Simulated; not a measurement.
# TeO2La2, a composed functional: a self-consistent calculation at fixed positions

Program: an electronic-structure code (development build), plane waves with its own PAW datasets. The cell is a known structure type with other elements put in, then strained and with its atoms displaced. It was generated, and needn't be a real material.

## Input

Lengths are in Å, energies in eV and positions fractional. Keys for the starting density, mixing and convergence are left out.

```yaml
crystal:
  lattice:
    - [-0.072805, 4.092918, 0.043213]
    - [4.046454, -0.072805, -0.179641]
    - [2.270819, 1.941741, -6.238482]
  atoms:
    - { symbol: Te, position: [0.01379, 0.002417, 0.002011] }
    - { symbol: O, position: [0.264203, 0.741258, 0.498845] }
    - { symbol: O, position: [0.727071, 0.232101, 0.50649] }
    - { symbol: La, position: [0.341109, 0.351747, 0.315472] }
    - { symbol: La, position: [0.669217, 0.677496, 0.669256] }
kpoints:
  mp_grid: { grid: [5, 5, 3], shift: [0.5, 0.5, 0.0] }
magnetization:
  spin_polarized: false
scf:
  occupations: { method: methfessel_paxton, width: 0.0731 }
  lower_state_search: "off"
hamiltonian:
  pseudopotentials: { kind: paw }
  xc: { exchange: r2scan, correlation: pbesol }
basis:
  ecutwfc: 500
```

## Result

- Free energy: -20704.8215 eV per cell, -4140.9643 eV per atom (its zero depends on the PAW datasets)
- Energy extrapolated to zero smearing: -20704.8215 eV per cell
- Valence electrons: 50
- k-points at the start of the run: 38
- Spin: not polarised

Electrons near each atom are the smooth valence density's integral over a sphere (radii in Å: Te 1.40, O 0.95, La 1.40). The spheres may overlap, only waves up to 11 Å⁻¹ are summed, and the values aren't ionic charges.

| Atom | Electrons |
|---|---|
| Te 1 | 14.29 |
| O 2 | 5.83 |
| O 3 | 5.86 |
| La 4 | 8.32 |
| La 5 | 8.46 |

Long-wave Fourier components of the smooth valence density, as the integral over the cell of the density times exp(-iG·r), in electrons:

| h k l | d, Å | Re | Im |
|---|---|---|---|
| 0 0 1 | 6.151 | -4.81 | -0.32 |
| 0 1 1 | 3.938 | 5.37 | -0.09 |
| 1 0 0 | 3.904 | 4.38 | -0.83 |
| 1 0 1 | 3.859 | 6.22 | -1.25 |
| 0 1 0 | 3.734 | 5.84 | 0.41 |
| 0 0 2 | 3.075 | 13.8 | -1.07 |
| 0 1 2 | 3.013 | 17.5 | -0.35 |
| 1 0 -1 | 2.924 | 18.2 | -1.24 |
| 1 -1 0 | 2.922 | 7.83 | 0.30 |
| 1 0 2 | 2.868 | 15.8 | -0.56 |
| 1 1 1 | 2.824 | 7.29 | -2.39 |
| 0 1 -1 | 2.754 | 15.1 | -1.01 |
| 1 -1 -1 | 2.724 | 14.0 | -0.89 |
| 1 1 2 | 2.616 | 13.8 | -0.30 |

This state isn't known to be the ground state.
